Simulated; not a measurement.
# SnCl2, r2SCAN: a self-consistent calculation at fixed positions

Program: an electronic-structure code (development build), plane waves with its own PAW datasets. The system is an isolated atom, molecule or cluster in a periodic box.

## Input

Lengths are in Å, energies in eV and positions fractional. Keys for the starting density, mixing and convergence are left out.

```yaml
crystal:
  lattice:
    - [14.743108, 0.0, 0.0]
    - [0.0, 14.743108, 0.0]
    - [0.0, 0.0, 14.743108]
  atoms:
    - { symbol: Sn, position: [0.5, 0.5, 0.5] }
    - { symbol: Cl, position: [0.666802007, 0.5, 0.5] }
    - { symbol: Cl, position: [0.5, 0.5, 0.666802007] }
kpoints:
  mp_grid: { grid: [1, 1, 1], shift: [0.0, 0.0, 0.0] }
magnetization:
  spin_polarized: false
scf:
  occupations: { method: fermi_dirac, width: 0.0438 }
  lower_state_search: "off"
hamiltonian:
  pseudopotentials: { kind: paw }
  xc: r2scan
basis:
  ecutwfc: 500
```

## Result

- Free energy: -8207.9324 eV per cell, -2735.9775 eV per atom (its zero depends on the PAW datasets)
- Energy extrapolated to zero smearing: -8207.9324 eV per cell
- Valence electrons: 28
- k-points at the start of the run: 1
- Spin: not polarised

Electrons near each atom are the smooth valence density's integral over a sphere (radii in Å: Sn 1.40, Cl 1.28). The spheres may overlap, only waves up to 11 Å⁻¹ are summed, and the values aren't ionic charges.

| Atom | Electrons |
|---|---|
| Sn 1 | 12.00 |
| Cl 2 | 6.17 |
| Cl 3 | 6.17 |

Long-wave Fourier components of the smooth valence density, as its integral over the cell times exp(-iG·r), in electrons:

| h k l | d, Å | Re | Im |
|---|---|---|---|
| 0 0 1 | 14.743 | -23.7 | 6.09 |
| 0 1 0 | 14.743 | -27.2 | 0.00 |
| 1 0 0 | 14.743 | -23.7 | 6.09 |
| 0 1 1 | 10.425 | 23.0 | -5.90 |
| 0 1 -1 | 10.425 | 23.0 | 5.90 |
| 1 0 1 | 10.425 | 19.6 | -11.8 |
| 1 0 -1 | 10.425 | 19.6 | 0.00 |
| 1 1 0 | 10.425 | 23.0 | -5.90 |
| 1 -1 0 | 10.425 | 23.0 | -5.90 |
| 1 1 1 | 8.512 | -19.1 | 11.4 |
| 1 1 -1 | 8.512 | -19.1 | 0.00 |
| 1 -1 1 | 8.512 | -19.1 | 11.4 |
| 1 -1 -1 | 8.512 | -19.1 | 0.00 |
| 0 0 2 | 7.372 | 15.3 | -5.54 |

This state isn't known to be the ground state.
